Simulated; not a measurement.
# ITbEu2, revPBE: a self-consistent calculation at fixed positions

Program: an electronic-structure code (development build), plane waves with its own PAW datasets. The cell is a known structure type with other elements put in, at an estimated volume. It was generated, and needn't be a real material.

## Input

Lengths are in Å, energies in eV and positions fractional. Keys for the starting density, mixing and convergence are left out.

```yaml
crystal:
  lattice:
    - [2.307847, 3.997305, 0.0]
    - [-2.307847, 3.997305, 0.0]
    - [0.0, -2.66487, 8.004693]
  atoms:
    - { symbol: I, position: [0.0, 0.0, 0.0] }
    - { symbol: Tb, position: [0.5, 0.5, 0.5] }
    - { symbol: Eu, position: [0.23266, 0.23266, 0.69798] }
    - { symbol: Eu, position: [0.76734, 0.76734, 0.30202] }
kpoints:
  mp_grid: { grid: [5, 5, 3], shift: [0.0, 0.0, 0.0] }
magnetization:
  spin_polarized: false
scf:
  occupations: { method: fermi_dirac }
  lower_state_search: "off"
hamiltonian:
  pseudopotentials: { kind: paw }
  xc: revpbe
basis:
  ecutwfc: 420
```

## Result

- Free energy: -35001.0926 eV per cell, -8750.2732 eV per atom (its zero depends on the PAW datasets)
- Energy extrapolated to zero smearing: -34999.9851 eV per cell
- Valence electrons: 70
- k-points at the start of the run: 24
- Spin: not polarised

Electrons near each atom are the smooth valence density's integral over a sphere (radii in Å: I 1.40, Tb 1.40, Eu 1.40). The spheres may overlap, only waves up to 11 Å⁻¹ are summed, and the values aren't ionic charges.

| Atom | Electrons |
|---|---|
| I 1 | 15.09 |
| Tb 2 | 17.09 |
| Eu 3 | 14.81 |
| Eu 4 | 14.81 |

Long-wave Fourier components of the smooth valence density, as its integral over the cell times exp(-iG·r), in electrons:

| h k l | d, Å | Re | Im |
|---|---|---|---|
| 0 0 1 | 8.005 | -11.8 | 0.00 |
| 0 0 2 | 4.002 | 7.75 | 0.00 |
| 0 1 0 | 3.943 | 1.10 | 0.00 |
| 1 0 0 | 3.943 | 1.10 | 0.00 |
| 1 1 -1 | 3.943 | 1.10 | 0.00 |
| 0 1 -1 | 3.793 | 3.20 | 0.00 |
| 1 0 -1 | 3.793 | 3.20 | 0.00 |
| 1 1 0 | 3.793 | 3.20 | 0.00 |
| 0 1 1 | 3.327 | 42.3 | 0.00 |
| 1 0 1 | 3.327 | 42.3 | 0.00 |
| 1 1 -2 | 3.327 | 42.3 | 0.00 |
| 0 1 -2 | 3.072 | 8.74 | 0.00 |
| 1 0 -2 | 3.072 | 8.74 | 0.00 |
| 1 1 1 | 3.072 | 8.74 | 0.00 |

This state isn't known to be the ground state.
